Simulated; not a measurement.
# N4Ge4Ca12, a composed functional: a self-consistent calculation at fixed positions

Program: an electronic-structure code (development build), plane waves with its own PAW datasets. The cell is a crystal's, with a point defect. It was generated, and needn't be a real material.

## Input

Lengths are in Å, energies in eV and positions fractional. Keys for the starting density, mixing and convergence are left out.

```yaml
crystal:
  lattice:
    - [9.349842, 4.705262, -0.008789]
    - [-0.069057, 9.548638, 0.053226]
    - [-0.017701, 0.026613, 4.640577]
  atoms:
    - { symbol: "N", position: [0.225555, 0.135594, 0.541823] }
    - { symbol: "N", position: [0.243622, 0.6413, 0.480435] }
    - { symbol: "N", position: [0.752697, 0.372456, 0.563319] }
    - { symbol: "N", position: [0.753763, 0.873518, 0.503341] }
    - { symbol: Ge, position: [0.991853, 0.005963, 0.988109] }
    - { symbol: Ca, position: [0.995494, 0.503479, 0.999788] }
    - { symbol: Ge, position: [0.506385, 0.250109, 0.025443] }
    - { symbol: Ge, position: [0.50582, 0.742439, 0.934549] }
    - { symbol: Ca, position: [0.0091, 0.244306, 0.468301] }
    - { symbol: Ge, position: [0.999107, 0.733225, 0.577816] }
    - { symbol: Ca, position: [0.5321, 0.985847, 0.492858] }
    - { symbol: Ca, position: [0.477533, 0.524301, 0.530906] }
    - { symbol: Ca, position: [0.257911, 0.35744, 0.508813] }
    - { symbol: Ca, position: [0.262655, 0.89939, 0.484931] }
    - { symbol: Ca, position: [0.758894, 0.116113, 0.492061] }
    - { symbol: Ca, position: [0.750149, 0.619942, 0.45763] }
    - { symbol: Ca, position: [0.235595, 0.124063, 0.012682] }
    - { symbol: Ca, position: [0.249349, 0.625391, 0.944531] }
    - { symbol: Ca, position: [0.725843, 0.392911, 0.986265] }
    - { symbol: Ca, position: [0.730441, 0.850346, 0.988923] }
kpoints:
  mp_grid: { grid: [2, 2, 4], shift: [0.5, 0.0, 0.0] }
magnetization:
  spin_polarized: false
scf:
  occupations: { method: fermi_dirac }
  lower_state_search: "off"
hamiltonian:
  pseudopotentials: { kind: paw }
  xc: { exchange: r2scan, correlation: pbesol }
total_charge: 1
basis:
  ecutwfc: 500
```

## Result

- Free energy: -40695.1756 eV per cell, -2034.7588 eV per atom (its zero depends on the PAW datasets)
- Energy extrapolated to zero smearing: -40695.0747 eV per cell
- Valence electrons: 195
- k-points at the start of the run: 8
- Spin: not polarised

Electrons near each atom are the smooth valence density's integral over a sphere (radii in Å: N 1.02, Ge 1.40, Ca 1.40). The spheres may overlap, only waves up to 11 Å⁻¹ are summed, and the values aren't ionic charges.

| Atom | Electrons |
|---|---|
| N 1 | 5.00 |
| N 2 | 4.81 |
| N 3 | 4.86 |
| N 4 | 4.90 |
| Ge 5 | 12.73 |
| Ca 6 | 8.52 |
| Ge 7 | 12.81 |
| Ge 8 | 12.97 |
| Ca 9 | 8.81 |
| Ge 10 | 12.68 |
| Ca 11 | 8.70 |
| Ca 12 | 8.59 |
| Ca 13 | 8.55 |
| Ca 14 | 8.65 |
| Ca 15 | 8.52 |
| Ca 16 | 8.60 |
| Ca 17 | 8.67 |
| Ca 18 | 8.65 |
| Ca 19 | 8.86 |
| Ca 20 | 8.65 |

Long-wave Fourier components of the smooth valence density, as its integral over the cell times exp(-iG·r), in electrons:

| h k l | d, Å | Re | Im |
|---|---|---|---|
| 1 0 0 | 9.383 | -1.19 | 2.04 |
| 0 1 0 | 8.560 | 2.92 | 6.15 |
| 1 1 0 | 8.460 | 1.61 | 0.32 |
| 1 -1 0 | 5.268 | 8.68 | -0.68 |
| 2 1 0 | 5.198 | 0.24 | 1.16 |
| 1 2 0 | 4.774 | -8.90 | -4.88 |
| 2 0 0 | 4.692 | -0.79 | -5.93 |
| 0 0 1 | 4.640 | -8.30 | 12.0 |
| 0 2 0 | 4.280 | -9.43 | -6.96 |
| 2 2 0 | 4.230 | -8.88 | -1.28 |
| 1 0 -1 | 4.172 | -9.92 | 1.16 |
| 1 0 1 | 4.147 | -6.97 | 3.09 |
| 0 1 1 | 4.103 | -9.45 | -7.22 |
| 1 1 1 | 4.080 | 4.84 | 0.97 |

This state isn't known to be the ground state.
